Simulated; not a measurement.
# Ti2S2, a composed functional: a self-consistent calculation at fixed positions

Program: an electronic-structure code (development build), plane waves with its own PAW datasets. The cell is a known structure type with other elements put in, at an estimated volume. It was generated, and needn't be a real material.

## Input

Lengths are in Å, energies in eV and positions fractional. Keys for the starting density, mixing and convergence are left out.

```yaml
crystal:
  lattice:
    - [1.713443, 2.967766, 0.0]
    - [-1.713443, 2.967766, 0.0]
    - [0.0, 0.0, 5.989106]
  atoms:
    - { symbol: Ti, position: [0.0, 0.0, 0.0] }
    - { symbol: Ti, position: [0.0, 0.0, 0.5] }
    - { symbol: S, position: [0.33333, 0.33334, 0.25] }
    - { symbol: S, position: [0.66666, 0.66667, 0.75] }
kpoints:
  mp_grid: { grid: [6, 6, 3], shift: [0.0, 0.0, 0.5] }
magnetization:
  spin_polarized: false
scf:
  occupations: { method: fermi_dirac }
  lower_state_search: "off"
hamiltonian:
  pseudopotentials: { kind: paw }
  xc:
    exchange: { pbe: { weight: 1.0, kappa: 0.76, mu: 0.1112 } }
    correlation: { pbe: { weight: 1.0, beta: 0.0712 } }
basis:
  ecutwfc: 420
```

## Result

- Free energy: -6694.8089 eV per cell, -1673.7022 eV per atom (its zero depends on the PAW datasets)
- Energy extrapolated to zero smearing: -6694.7377 eV per cell
- Valence electrons: 36
- k-points at the start of the run: 14
- Spin: not polarised

Electrons near each atom are the smooth valence density's integral over a sphere (radii in Å: Ti 1.40, S 1.32). The spheres may overlap, only waves up to 11 Å⁻¹ are summed, and the values aren't ionic charges.

| Atom | Electrons |
|---|---|
| Ti 1 | 11.15 |
| Ti 2 | 11.15 |
| S 3 | 5.60 |
| S 4 | 5.60 |

Long-wave Fourier components of the smooth valence density, as its integral over the cell times exp(-iG·r), in electrons:

| h k l | d, Å | Re | Im |
|---|---|---|---|
| 0 0 2 | 2.995 | 9.32 | 0.00 |
| 0 1 0 | 2.968 | 11.9 | 0.00 |
| 1 0 0 | 2.968 | 11.9 | 0.00 |
| 1 1 0 | 2.968 | 11.9 | 0.00 |
| 0 1 1 | 2.659 | -3.52 | 0.00 |
| 0 1 -1 | 2.659 | 3.52 | 0.00 |
| 1 0 1 | 2.659 | -3.52 | 0.00 |
| 1 0 -1 | 2.659 | 3.52 | 0.00 |
| 1 1 1 | 2.659 | 3.52 | 0.00 |
| 1 1 -1 | 2.659 | -3.52 | 0.00 |
| 0 1 2 | 2.108 | 11.2 | 0.00 |
| 0 1 -2 | 2.108 | 11.2 | 0.00 |
| 1 0 2 | 2.108 | 11.2 | 0.00 |
| 1 0 -2 | 2.108 | 11.2 | 0.00 |

This state isn't known to be the ground state.
